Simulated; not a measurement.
# K4N4C4S4, PBE: a self-consistent calculation at fixed positions

Program: an electronic-structure code (development build), plane waves with its own PAW datasets. The cell is a slab in vacuum. It was generated, and needn't be a real material.

## Input

Lengths are in Å, energies in eV and positions fractional. Keys for the starting density, mixing and convergence are left out.

```yaml
crystal:
  lattice:
    - [10.219923, 0.0, 0.0]
    - [0.124407, 6.763027, 0.0]
    - [0.0, 0.0, 22.77219567]
  atoms:
    - { symbol: K, position: [0.160044, 0.751559, 0.46833632] }
    - { symbol: K, position: [0.697132, 0.248311, 0.4872163] }
    - { symbol: K, position: [0.407358, 0.247031, 0.59862455] }
    - { symbol: K, position: [0.871514, 0.747194, 0.5818474] }
    - { symbol: "N", position: [0.674507, 0.394362, 0.60962574] }
    - { symbol: "N", position: [0.60679, 0.887471, 0.5734698] }
    - { symbol: "N", position: [0.958421, 0.093808, 0.49564582] }
    - { symbol: "N", position: [0.887191, 0.600638, 0.46046824] }
    - { symbol: C, position: [0.298415, 0.27856, 0.41338657] }
    - { symbol: C, position: [0.552076, 0.774113, 0.54576479] }
    - { symbol: C, position: [0.016753, 0.215881, 0.52263901] }
    - { symbol: C, position: [0.83586, 0.716811, 0.4321456] }
    - { symbol: S, position: [0.372301, 0.09027, 0.45308398] }
    - { symbol: S, position: [0.475824, 0.587139, 0.50356796] }
    - { symbol: S, position: [0.088445, 0.39636, 0.56522868] }
    - { symbol: S, position: [0.757372, 0.903234, 0.39037426] }
kpoints:
  mp_grid: { grid: [2, 3, 1], shift: [0.5, 0.5, 0.0] }
magnetization:
  spin_polarized: false
scf:
  occupations: { method: fermi_dirac }
hamiltonian:
  pseudopotentials: { kind: paw }
  xc: pbe
basis:
  ecutwfc: 420
efield:
  axis: 3
  dipole_correction: true
```

## Result

- Free energy: -12293.6917 eV per cell, -768.3557 eV per atom (its zero depends on the PAW datasets)
- Energy extrapolated to zero smearing: -12293.4598 eV per cell
- Valence electrons: 96
- k-points at the start of the run: 3
- Spin: not polarised

Electrons near each atom are the smooth valence density's integral over a sphere (radii in Å: K 1.40, N 1.02, C 1.06, S 1.32). The spheres may overlap, only waves up to 11 Å⁻¹ are summed, and the values aren't ionic charges.

| Atom | Electrons |
|---|---|
| K 1 | 7.79 |
| K 2 | 7.81 |
| K 3 | 7.80 |
| K 4 | 7.80 |
| N 5 | 4.23 |
| N 6 | 5.35 |
| N 7 | 5.21 |
| N 8 | 5.39 |
| C 9 | 3.34 |
| C 10 | 4.77 |
| C 11 | 4.62 |
| C 12 | 4.83 |
| S 13 | 5.40 |
| S 14 | 5.40 |
| S 15 | 5.50 |
| S 16 | 5.40 |

Long-wave Fourier components of the smooth valence density, as the integral over the cell of the density times exp(-iG·r), in electrons:

| h k l | d, Å | Re | Im |
|---|---|---|---|
| 0 0 1 | 22.772 | -86.8 | 5.93 |
| 0 0 2 | 11.386 | 62.9 | -9.24 |
| 1 0 0 | 10.218 | -0.51 | 12.8 |
| 1 0 1 | 9.323 | -2.29 | -14.8 |
| 1 0 -1 | 9.323 | 1.07 | -6.66 |
| 1 0 2 | 7.605 | 6.64 | 12.0 |
| 1 0 -2 | 7.605 | 0.03 | -0.92 |
| 0 0 3 | 7.591 | -33.4 | 8.32 |
| 0 1 0 | 6.763 | -0.24 | -0.08 |
| 0 1 1 | 6.483 | 4.48 | -5.13 |
| 0 1 -1 | 6.483 | -3.92 | 4.50 |
| 1 0 3 | 6.093 | -10.7 | -6.36 |
| 1 0 -3 | 6.093 | -1.57 | 6.42 |
| 0 1 2 | 5.815 | -6.44 | 8.22 |

This state isn't known to be the ground state.
